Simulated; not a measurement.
# Mg7S8, r2SCAN: a self-consistent calculation at fixed positions

Program: an electronic-structure code (development build), plane waves with its own PAW datasets. The cell is a crystal's, with a point defect. It was generated, and needn't be a real material.

## Input

Lengths are in Å, energies in eV and positions fractional. Keys for the starting density, mixing and convergence are left out.

```yaml
crystal:
  lattice:
    - [0.0, 5.18234002, 5.18234002]
    - [5.18234002, 0.0, 5.18234002]
    - [5.18234002, 5.18234002, 0.0]
  atoms:
    - { symbol: Mg, position: [0.0, 0.0, 0.5] }
    - { symbol: Mg, position: [0.0, 0.5, 0.0] }
    - { symbol: Mg, position: [0.0, 0.5, 0.5] }
    - { symbol: Mg, position: [0.5, 0.0, 0.0] }
    - { symbol: Mg, position: [0.5, 0.0, 0.5] }
    - { symbol: Mg, position: [0.5, 0.5, 0.0] }
    - { symbol: Mg, position: [0.5, 0.5, 0.5] }
    - { symbol: S, position: [0.25, 0.25, 0.25] }
    - { symbol: S, position: [0.258131629, 0.258131629, 0.741868371], spin: 0.1667 }
    - { symbol: S, position: [0.258131629, 0.741868371, 0.258131629], spin: 0.1667 }
    - { symbol: S, position: [0.258131629, 0.741868371, 0.741868371], spin: 0.1667 }
    - { symbol: S, position: [0.741868371, 0.258131629, 0.258131629], spin: 0.1667 }
    - { symbol: S, position: [0.741868371, 0.258131629, 0.741868371], spin: 0.1667 }
    - { symbol: S, position: [0.741868371, 0.741868371, 0.258131629], spin: 0.1667 }
    - { symbol: S, position: [0.75, 0.75, 0.75] }
kpoints:
  mp_grid: { grid: [3, 3, 3], shift: [0.0, 0.0, 0.0] }
magnetization:
  spin_polarized: true
scf:
  occupations: { method: fermi_dirac }
hamiltonian:
  pseudopotentials: { kind: paw }
  xc: r2scan
basis:
  ecutwfc: 500
total_charge: -1
```

## Result

- Free energy: -20746.7641 eV per cell, -1383.1176 eV per atom (its zero depends on the PAW datasets)
- Energy extrapolated to zero smearing: -20746.6555 eV per cell
- Valence electrons: 119
- k-points at the start of the run: 4
- Spin: collinear, with every site's spin moment under 0.01 μB

Electrons near each atom are the smooth valence density's integral over a sphere (radii in Å: Mg 1.40, S 1.32). The spheres may overlap, only waves up to 11 Å⁻¹ are summed, and the values aren't ionic charges.

| Atom | Electrons |
|---|---|
| Mg 1 | 8.97 |
| Mg 2 | 8.97 |
| Mg 3 | 8.97 |
| Mg 4 | 8.97 |
| Mg 5 | 8.97 |
| Mg 6 | 8.97 |
| Mg 7 | 9.23 |
| S 8 | 5.55 |
| S 9 | 5.47 |
| S 10 | 5.47 |
| S 11 | 5.47 |
| S 12 | 5.47 |
| S 13 | 5.47 |
| S 14 | 5.47 |
| S 15 | 5.55 |

Long-wave Fourier components of the smooth valence density, as its integral over the cell times exp(-iG·r), in electrons:

| h k l | d, Å | Re | Im |
|---|---|---|---|
| 0 0 1 | 5.984 | -10.3 | 0.00 |
| 0 1 0 | 5.984 | -10.3 | 0.00 |
| 1 0 0 | 5.984 | -10.3 | 0.00 |
| 1 1 1 | 5.984 | -10.3 | 0.00 |
| 0 1 1 | 5.182 | -8.24 | 0.00 |
| 1 0 1 | 5.182 | -8.24 | 0.00 |
| 1 1 0 | 5.182 | -8.24 | 0.00 |
| 0 1 -1 | 3.664 | -7.44 | 0.00 |
| 1 0 -1 | 3.664 | -7.44 | 0.00 |
| 1 1 2 | 3.664 | -7.44 | 0.00 |
| 1 2 1 | 3.664 | -7.44 | 0.00 |
| 1 -1 0 | 3.664 | -7.44 | 0.00 |
| 2 1 1 | 3.664 | -7.44 | 0.00 |
| 0 1 2 | 3.125 | -6.87 | 0.00 |

This state isn't known to be the ground state.
